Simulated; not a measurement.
# Zr2N2Cl2Li, r2SCAN: a self-consistent calculation at fixed positions

Program: an electronic-structure code (development build), plane waves with its own PAW datasets. The cell is a crystal's, with a point defect. It was generated, and needn't be a real material.

## Input

Lengths are in Å, energies in eV and positions fractional. Keys for the starting density, mixing and convergence are left out.

```yaml
crystal:
  lattice:
    - [4.21373, -0.014857, 0.054193]
    - [-0.012926, 3.61882, -0.012288]
    - [0.114561, -0.029856, 8.718334]
  atoms:
    - { symbol: Zr, position: [0.000694, 0.490849, 0.09625] }
    - { symbol: Zr, position: [0.470507, 0.984428, 0.908113] }
    - { symbol: "N", position: [0.000108, 0.981645, 0.964385] }
    - { symbol: "N", position: [0.50613, 0.504528, 0.033427] }
    - { symbol: Cl, position: [0.014685, 0.985807, 0.349478] }
    - { symbol: Cl, position: [0.507047, 0.473887, 0.653195] }
    - { symbol: Li, position: [0.580105, 0.565415, 0.370025] }
kpoints:
  mp_grid: { grid: [4, 5, 2], shift: [0.5, 0.5, 0.0] }
magnetization:
  spin_polarized: false
scf:
  occupations: { method: fermi_dirac }
  lower_state_search: "off"
hamiltonian:
  pseudopotentials: { kind: paw }
  xc: r2scan
basis:
  ecutwfc: 500
```

## Result

- Free energy: -11543.6376 eV per cell, -1649.0911 eV per atom (its zero depends on the PAW datasets)
- Energy extrapolated to zero smearing: -11543.5685 eV per cell
- Valence electrons: 51
- k-points at the start of the run: 20
- Spin: not polarised

Electrons near each atom are the smooth valence density's integral over a sphere (radii in Å: Zr 1.40, N 1.02, Cl 1.28, Li 1.40). The spheres may overlap, only waves up to 11 Å⁻¹ are summed, and the values aren't ionic charges.

| Atom | Electrons |
|---|---|
| Zr 1 | 10.32 |
| Zr 2 | 10.31 |
| N 3 | 5.07 |
| N 4 | 5.05 |
| Cl 5 | 6.25 |
| Cl 6 | 6.23 |
| Li 7 | 2.57 |

Long-wave Fourier components of the smooth valence density, as its integral over the cell times exp(-iG·r), in electrons:

| h k l | d, Å | Re | Im |
|---|---|---|---|
| 0 0 1 | 8.716 | 18.0 | -2.00 |
| 0 0 2 | 4.358 | 10.7 | 1.91 |
| 1 0 0 | 4.213 | -1.65 | -0.54 |
| 1 0 1 | 3.832 | 2.15 | -14.2 |
| 1 0 -1 | 3.755 | 0.17 | 10.7 |
| 0 1 0 | 3.619 | -1.94 | 1.34 |
| 0 1 -1 | 3.350 | 0.36 | -3.23 |
| 0 1 1 | 3.334 | 1.92 | 4.03 |
| 1 0 2 | 3.069 | 0.50 | -3.21 |
| 1 0 -2 | 2.990 | -0.68 | 2.34 |
| 0 0 3 | 2.905 | 11.2 | -0.99 |
| 0 1 -2 | 2.793 | 2.80 | -16.5 |
| 0 1 2 | 2.775 | -1.92 | 17.5 |
| 1 -1 0 | 2.755 | 3.76 | -1.94 |

This state isn't known to be the ground state.
